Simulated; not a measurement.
# RbO8AuSe, PBE: a self-consistent calculation at fixed positions

Program: an electronic-structure code (development build), plane waves with its own PAW datasets. The cell is a crystal's, with a point defect. It was generated, and needn't be a real material.

## Input

Lengths are in Å, energies in eV and positions fractional. Keys for the starting density, mixing and convergence are left out.

```yaml
crystal:
  lattice:
    - [-0.030909, 5.22883, -0.030672]
    - [5.345878, -2.646311, 0.018157]
    - [3.250997, 0.019369, -6.555236]
  atoms:
    - { symbol: Rb, position: [0.510679, 0.999474, 0.503578] }
    - { symbol: O, position: [0.674561, 0.345311, 0.07107] }
    - { symbol: O, position: [0.323788, 0.644901, 0.927616] }
    - { symbol: Au, position: [0.0009, 0.001035, 0.004304] }
    - { symbol: O, position: [0.377672, 0.237787, 0.786152] }
    - { symbol: O, position: [0.142158, 0.766095, 0.205525] }
    - { symbol: O, position: [0.625445, 0.767576, 0.209136] }
    - { symbol: O, position: [0.85797, 0.239033, 0.785065] }
    - { symbol: Se, position: [0.30204, 0.617588, 0.147925] }
    - { symbol: O, position: [0.854274, 0.709596, 0.667575] }
    - { symbol: O, position: [0.146414, 0.280641, 0.336623] }
kpoints:
  mp_grid: { grid: [4, 4, 3], shift: [0.5, 0.0, 0.0] }
magnetization:
  spin_polarized: false
scf:
  occupations: { method: fermi_dirac }
  lower_state_search: "off"
hamiltonian:
  pseudopotentials: { kind: paw }
  xc: pbe
basis:
  ecutwfc: 420
```

## Result

- Free energy: -26400.7614 eV per cell, -2400.0692 eV per atom (its zero depends on the PAW datasets)
- Energy extrapolated to zero smearing: -26400.4409 eV per cell
- Valence electrons: 92
- k-points at the start of the run: 24
- Spin: not polarised

Electrons near each atom are the smooth valence density's integral over a sphere (radii in Å: Rb 1.40, O 0.95, Au 1.40, Se 1.40). The spheres may overlap, only waves up to 11 Å⁻¹ are summed, and the values aren't ionic charges.

| Atom | Electrons |
|---|---|
| Rb 1 | 7.45 |
| O 2 | 5.13 |
| O 3 | 5.84 |
| Au 4 | 18.00 |
| O 5 | 5.26 |
| O 6 | 5.86 |
| O 7 | 5.79 |
| O 8 | 5.24 |
| Se 9 | 18.41 |
| O 10 | 5.10 |
| O 11 | 5.62 |

Long-wave Fourier components of the smooth valence density, as its integral over the cell times exp(-iG·r), in electrons:

| h k l | d, Å | Re | Im |
|---|---|---|---|
| 0 0 1 | 6.557 | 27.8 | -11.5 |
| 0 1 1 | 5.080 | 14.1 | 12.6 |
| 0 1 0 | 4.776 | 5.09 | 8.44 |
| 1 -1 0 | 4.617 | 4.67 | 12.3 |
| 1 0 0 | 4.556 | 5.40 | -11.9 |
| 1 0 1 | 4.204 | -2.96 | -4.95 |
| 1 -1 -1 | 4.200 | -3.43 | 3.27 |
| 0 1 2 | 3.531 | 34.7 | 4.67 |
| 1 -1 1 | 3.457 | 19.5 | 8.89 |
| 1 0 -1 | 3.404 | 20.5 | -9.26 |
| 0 0 2 | 3.278 | -1.07 | -11.8 |
| 0 1 -1 | 3.237 | -13.2 | -0.64 |
| 1 0 2 | 2.995 | 6.16 | 5.51 |
| 1 -1 -2 | 2.975 | 6.41 | -6.36 |

This state isn't known to be the ground state.
